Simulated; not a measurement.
# As4, PBE: a self-consistent calculation at fixed positions

Program: an electronic-structure code (development build), plane waves with its own PAW datasets. The cell is strained, with displaced atoms. It was generated, and needn't be a real material.

## Input

Lengths are in Å, energies in eV and positions fractional. Keys for the starting density, mixing and convergence are left out.

```yaml
crystal:
  lattice:
    - [5.705285, 3.242308, -0.029318]
    - [-1.985101, 3.386655, -0.027172]
    - [-1.944426, 1.123274, 3.522192]
  atoms:
    - { symbol: As, position: [0.119942, 0.655361, 0.675327] }
    - { symbol: As, position: [0.604614, 0.181603, 0.673333] }
    - { symbol: As, position: [0.403123, 0.847103, 0.33333] }
    - { symbol: As, position: [0.891435, 0.32946, 0.336282] }
kpoints:
  mp_grid: { grid: [3, 5, 5], shift: [0.0, 0.0, 0.0] }
magnetization:
  spin_polarized: false
scf:
  occupations: { method: fermi_dirac }
  lower_state_search: "off"
hamiltonian:
  pseudopotentials: { kind: paw }
  xc: pbe
basis:
  ecutwfc: 420
```

## Result

- Free energy: -19424.4792 eV per cell, -4856.1198 eV per atom (its zero depends on the PAW datasets)
- Energy extrapolated to zero smearing: -19424.4697 eV per cell
- Valence electrons: 60
- k-points at the start of the run: 38
- Spin: not polarised

Electrons near each atom are the smooth valence density's integral over a sphere (radii in Å: As 1.40). The spheres may overlap, only waves up to 11 Å⁻¹ are summed, and the values aren't ionic charges.

| Atom | Electrons |
|---|---|
| As 1 | 13.93 |
| As 2 | 14.00 |
| As 3 | 14.00 |
| As 4 | 13.93 |

Long-wave Fourier components of the smooth valence density, as its integral over the cell times exp(-iG·r), in electrons:

| h k l | d, Å | Re | Im |
|---|---|---|---|
| 1 0 0 | 6.252 | -1.42 | -0.20 |
| 1 0 -1 | 3.574 | -0.73 | -0.08 |
| 0 0 1 | 3.530 | -21.1 | 0.61 |
| 0 1 0 | 3.451 | -0.53 | -1.51 |
| 0 1 1 | 3.410 | 0.49 | -1.36 |
| 1 -1 -1 | 3.220 | 5.90 | -0.04 |
| 1 1 0 | 3.208 | 5.89 | -0.23 |
| 2 0 0 | 3.126 | 8.92 | -0.50 |
| 1 -1 0 | 2.864 | -36.2 | 0.37 |
| 1 1 1 | 2.809 | -35.7 | 2.84 |
| 2 0 -1 | 2.800 | -36.5 | 1.14 |
| 1 0 1 | 2.739 | 1.50 | -0.17 |
| 2 -1 -1 | 2.515 | 2.37 | -1.88 |
| 2 1 0 | 2.488 | 1.80 | 1.32 |

This state isn't known to be the ground state.
